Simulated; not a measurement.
# As13Er6, r2SCAN: a self-consistent calculation at fixed positions

Program: an electronic-structure code (development build), plane waves with its own PAW datasets. The system is an isolated atom, molecule or cluster in a periodic box.

## Input

Lengths are in Å, energies in eV and positions fractional. Keys for the starting density, mixing and convergence are left out.

```yaml
crystal:
  lattice:
    - [17.121514, 0.0, 0.0]
    - [0.0, 17.121514, 0.0]
    - [0.0, 0.0, 17.121514]
  atoms:
    - { symbol: As, position: [0.5, 0.333630121, 0.333630121] }
    - { symbol: As, position: [0.666369879, 0.5, 0.333630121] }
    - { symbol: As, position: [0.666369879, 0.333630121, 0.5] }
    - { symbol: As, position: [0.333630121, 0.5, 0.333630121] }
    - { symbol: As, position: [0.5, 0.666369879, 0.333630121] }
    - { symbol: As, position: [0.333630121, 0.333630121, 0.5] }
    - { symbol: As, position: [0.5, 0.5, 0.5] }
    - { symbol: Er, position: [0.5, 0.5, 0.333630121] }
    - { symbol: As, position: [0.666369879, 0.666369879, 0.5] }
    - { symbol: As, position: [0.5, 0.333630121, 0.666369879] }
    - { symbol: Er, position: [0.5, 0.333630121, 0.5] }
    - { symbol: As, position: [0.666369879, 0.5, 0.666369879] }
    - { symbol: Er, position: [0.666369879, 0.5, 0.5] }
    - { symbol: As, position: [0.333630121, 0.666369879, 0.5] }
    - { symbol: As, position: [0.333630121, 0.5, 0.666369879] }
    - { symbol: Er, position: [0.333630121, 0.5, 0.5] }
    - { symbol: As, position: [0.5, 0.666369879, 0.666369879] }
    - { symbol: Er, position: [0.5, 0.666369879, 0.5] }
    - { symbol: Er, position: [0.5, 0.5, 0.666369879] }
kpoints:
  mp_grid: { grid: [1, 1, 1], shift: [0.0, 0.0, 0.0] }
magnetization:
  spin_polarized: false
scf:
  occupations: { method: fermi_dirac }
hamiltonian:
  pseudopotentials: { kind: paw }
  xc: r2scan
total_charge: 1
basis:
  ecutwfc: 500
```

## Result

- Free energy: -135805.4961 eV per cell, -7147.6577 eV per atom (its zero depends on the PAW datasets)
- Energy extrapolated to zero smearing: -135804.3880 eV per cell
- Valence electrons: 326
- k-points at the start of the run: 1 (the crystal's symmetry wasn't imposed)
- Spin: not polarised

Electrons near each atom are the smooth valence density's integral over a sphere (radii in Å: As 1.40, Er 1.40). The spheres may overlap, only waves up to 11 Å⁻¹ are summed, and the values aren't ionic charges.

| Atom | Electrons |
|---|---|
| As 1 | 13.70 |
| As 2 | 13.70 |
| As 3 | 13.70 |
| As 4 | 13.70 |
| As 5 | 13.70 |
| As 6 | 13.70 |
| As 7 | 14.30 |
| Er 8 | 19.96 |
| As 9 | 13.70 |
| As 10 | 13.70 |
| Er 11 | 19.96 |
| As 12 | 13.70 |
| Er 13 | 19.96 |
| As 14 | 13.70 |
| As 15 | 13.70 |
| Er 16 | 19.96 |
| As 17 | 13.70 |
| Er 18 | 19.96 |
| Er 19 | 19.96 |

Long-wave Fourier components of the smooth valence density, as its integral over the cell times exp(-iG·r), in electrons:

| h k l | d, Å | Re | Im |
|---|---|---|---|
| 0 0 1 | 17.122 | -241 | 0.00 |
| 0 1 0 | 17.122 | -241 | 0.00 |
| 1 0 0 | 17.122 | -241 | 0.00 |
| 0 1 1 | 12.107 | 173 | 0.00 |
| 0 1 -1 | 12.107 | 173 | 0.00 |
| 1 0 1 | 12.107 | 173 | 0.00 |
| 1 0 -1 | 12.107 | 173 | 0.00 |
| 1 1 0 | 12.107 | 173 | 0.00 |
| 1 -1 0 | 12.107 | 173 | 0.00 |
| 1 1 1 | 9.885 | -121 | 0.00 |
| 1 1 -1 | 9.885 | -121 | 0.00 |
| 1 -1 1 | 9.885 | -121 | 0.00 |
| 1 -1 -1 | 9.885 | -121 | 0.00 |
| 0 0 2 | 8.561 | 76.3 | 0.00 |

This state isn't known to be the ground state.
